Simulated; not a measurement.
# Be4Te4F6MgPd, BLYP: a self-consistent calculation at fixed positions

Program: an electronic-structure code (development build), plane waves with its own PAW datasets. The cell is a stack of two films. It was generated, and needn't be a real material.

## Input

Lengths are in Å, energies in eV and positions fractional. Keys for the starting density, mixing and convergence are left out.

```yaml
crystal:
  lattice:
    - [4.340412, -0.015797, 0.011034]
    - [-2.156523, -3.742639, -0.017728]
    - [0.039738, 0.050775, 15.679994]
  atoms:
    - { symbol: Be, position: [0.028272, 0.057737, 0.06415] }
    - { symbol: Be, position: [0.398118, 0.817497, 0.214031] }
    - { symbol: Be, position: [0.684765, 0.406415, 0.369795] }
    - { symbol: Be, position: [0.06999, 0.112135, 0.509797] }
    - { symbol: Te, position: [0.409901, 0.776709, 0.083234] }
    - { symbol: Te, position: [0.745781, 0.455442, 0.237615] }
    - { symbol: Te, position: [0.070717, 0.123205, 0.394591] }
    - { symbol: Te, position: [0.417958, 0.807221, 0.548233] }
    - { symbol: F, position: [0.81545, 0.731164, 0.688107] }
    - { symbol: F, position: [0.50786, 0.162156, 0.666991] }
    - { symbol: F, position: [0.222409, 0.534809, 0.672543] }
    - { symbol: F, position: [0.232365, 0.162413, 0.833574] }
    - { symbol: F, position: [0.564154, 0.860402, 0.833532] }
    - { symbol: F, position: [0.884117, 0.469805, 0.827065] }
    - { symbol: Mg, position: [0.888194, 0.168227, 0.923614] }
    - { symbol: Pd, position: [0.519522, 0.495191, 0.744087] }
kpoints:
  mp_grid: { grid: [5, 5, 2], shift: [0.5, 0.5, 0.5] }
magnetization:
  spin_polarized: false
scf:
  occupations: { method: fermi_dirac }
  lower_state_search: "off"
hamiltonian:
  pseudopotentials: { kind: paw }
  xc: blyp
basis:
  ecutwfc: 420
```

## Result

- Free energy: -42124.3332 eV per cell, -2632.7708 eV per atom (its zero depends on the PAW datasets)
- Energy extrapolated to zero smearing: -42124.2428 eV per cell
- Valence electrons: 142
- k-points at the start of the run: 25
- Spin: not polarised

Electrons near each atom are the smooth valence density's integral over a sphere (radii in Å: Be 1.31, Te 1.40, F 0.96, Mg 1.40, Pd 1.40). The spheres may overlap, only waves up to 11 Å⁻¹ are summed, and the values aren't ionic charges.

| Atom | Electrons |
|---|---|
| Be 1 | 1.77 |
| Be 2 | 2.20 |
| Be 3 | 2.18 |
| Be 4 | 2.81 |
| Te 5 | 14.40 |
| Te 6 | 14.44 |
| Te 7 | 14.63 |
| Te 8 | 14.11 |
| F 9 | 7.36 |
| F 10 | 6.77 |
| F 11 | 6.80 |
| F 12 | 6.76 |
| F 13 | 6.72 |
| F 14 | 6.70 |
| Mg 15 | 9.26 |
| Pd 16 | 19.98 |

Long-wave Fourier components of the smooth valence density, as its integral over the cell times exp(-iG·r), in electrons:

| h k l | d, Å | Re | Im |
|---|---|---|---|
| 0 0 1 | 15.680 | -4.60 | 26.8 |
| 0 0 2 | 7.840 | -24.4 | -1.81 |
| 0 0 3 | 5.226 | -4.50 | -13.4 |
| 0 0 4 | 3.920 | -3.17 | -2.28 |
| 1 0 0 | 3.769 | -18.5 | 1.48 |
| 0 1 0 | 3.750 | -7.31 | 3.07 |
| 1 -1 0 | 3.745 | 2.27 | 11.4 |
| 1 0 1 | 3.665 | 2.50 | -6.69 |
| 1 0 -1 | 3.663 | -2.31 | 24.7 |
| 0 1 -1 | 3.653 | -0.08 | 6.82 |
| 1 -1 1 | 3.649 | -14.3 | 14.0 |
| 0 1 1 | 3.642 | -4.70 | -8.10 |
| 1 -1 -1 | 3.636 | -2.50 | -3.27 |
| 1 0 2 | 3.398 | 1.25 | 10.5 |

This state isn't known to be the ground state.
